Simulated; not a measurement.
# Au4Pb2As4, a composed functional: a self-consistent calculation at fixed positions

Program: an electronic-structure code (development build), plane waves with its own PAW datasets. The cell is a known structure type with other elements put in, at an estimated volume, with no exact symmetry. It was generated, and needn't be a real material.

## Input

Lengths are in Å, energies in eV and positions fractional. Keys for the starting density, mixing and convergence are left out.

```yaml
crystal:
  lattice:
    - [3.12531484, -0.01336759, -0.02762371]
    - [1.58614103, -5.59700412, -0.05343776]
    - [0.095752, -0.07818458, -10.87376275]
  atoms:
    - { symbol: Au, position: [0.240945, 0.551933, 0.751778] }
    - { symbol: Au, position: [0.769053, 0.456151, 0.243981] }
    - { symbol: Au, position: [0.99482, 0.003, 0.995821] }
    - { symbol: Au, position: [0.006785, 0.990354, 0.502963] }
    - { symbol: Pb, position: [0.468576, 0.047045, 0.753846] }
    - { symbol: Pb, position: [0.510202, 0.953257, 0.251464] }
    - { symbol: As, position: [0.200223, 0.609924, 0.95348] }
    - { symbol: As, position: [0.779384, 0.414462, 0.458842] }
    - { symbol: As, position: [0.781715, 0.39679, 0.047766] }
    - { symbol: As, position: [0.217613, 0.592801, 0.537837] }
kpoints:
  mp_grid: { grid: [6, 3, 2], shift: [0.5, 0.0, 0.0] }
magnetization:
  spin_polarized: false
scf:
  occupations: { method: fermi_dirac }
  lower_state_search: "off"
hamiltonian:
  pseudopotentials: { kind: paw }
  xc: { exchange: r2scan, correlation: pbe }
basis:
  ecutwfc: 500
```

## Result

- Free energy: -95935.8716 eV per cell, -9593.5872 eV per atom (its zero depends on the PAW datasets)
- Energy extrapolated to zero smearing: -95935.8109 eV per cell
- Valence electrons: 164
- k-points at the start of the run: 18
- Spin: not polarised

Electrons near each atom are the smooth valence density's integral over a sphere (radii in Å: Au 1.40, Pb 1.40, As 1.40). The spheres may overlap, only waves up to 11 Å⁻¹ are summed, and the values aren't ionic charges.

| Atom | Electrons |
|---|---|
| Au 1 | 18.24 |
| Au 2 | 18.30 |
| Au 3 | 18.23 |
| Au 4 | 18.14 |
| Pb 5 | 12.04 |
| Pb 6 | 12.03 |
| As 7 | 15.20 |
| As 8 | 15.35 |
| As 9 | 15.26 |
| As 10 | 15.51 |

Long-wave Fourier components of the smooth valence density, as its integral over the cell times exp(-iG·r), in electrons:

| h k l | d, Å | Re | Im |
|---|---|---|---|
| 0 0 1 | 10.872 | 0.72 | 0.43 |
| 0 1 0 | 5.590 | -19.6 | 2.39 |
| 0 0 2 | 5.436 | 22.0 | 0.43 |
| 0 1 1 | 5.000 | -9.74 | -0.17 |
| 0 1 -1 | 4.943 | 12.1 | -2.93 |
| 0 1 2 | 3.925 | 2.49 | 2.16 |
| 0 1 -2 | 3.870 | 7.27 | -0.52 |
| 0 0 3 | 3.624 | -4.76 | 1.08 |
| 0 1 3 | 3.061 | -10.5 | 1.72 |
| 0 1 -3 | 3.021 | 18.3 | -3.06 |
| 1 1 0 | 3.016 | 29.1 | -0.68 |
| 1 0 0 | 3.003 | 19.8 | -0.85 |
| 1 1 1 | 2.922 | -33.8 | 1.41 |
| 1 0 1 | 2.904 | 35.9 | 1.61 |

This state isn't known to be the ground state.
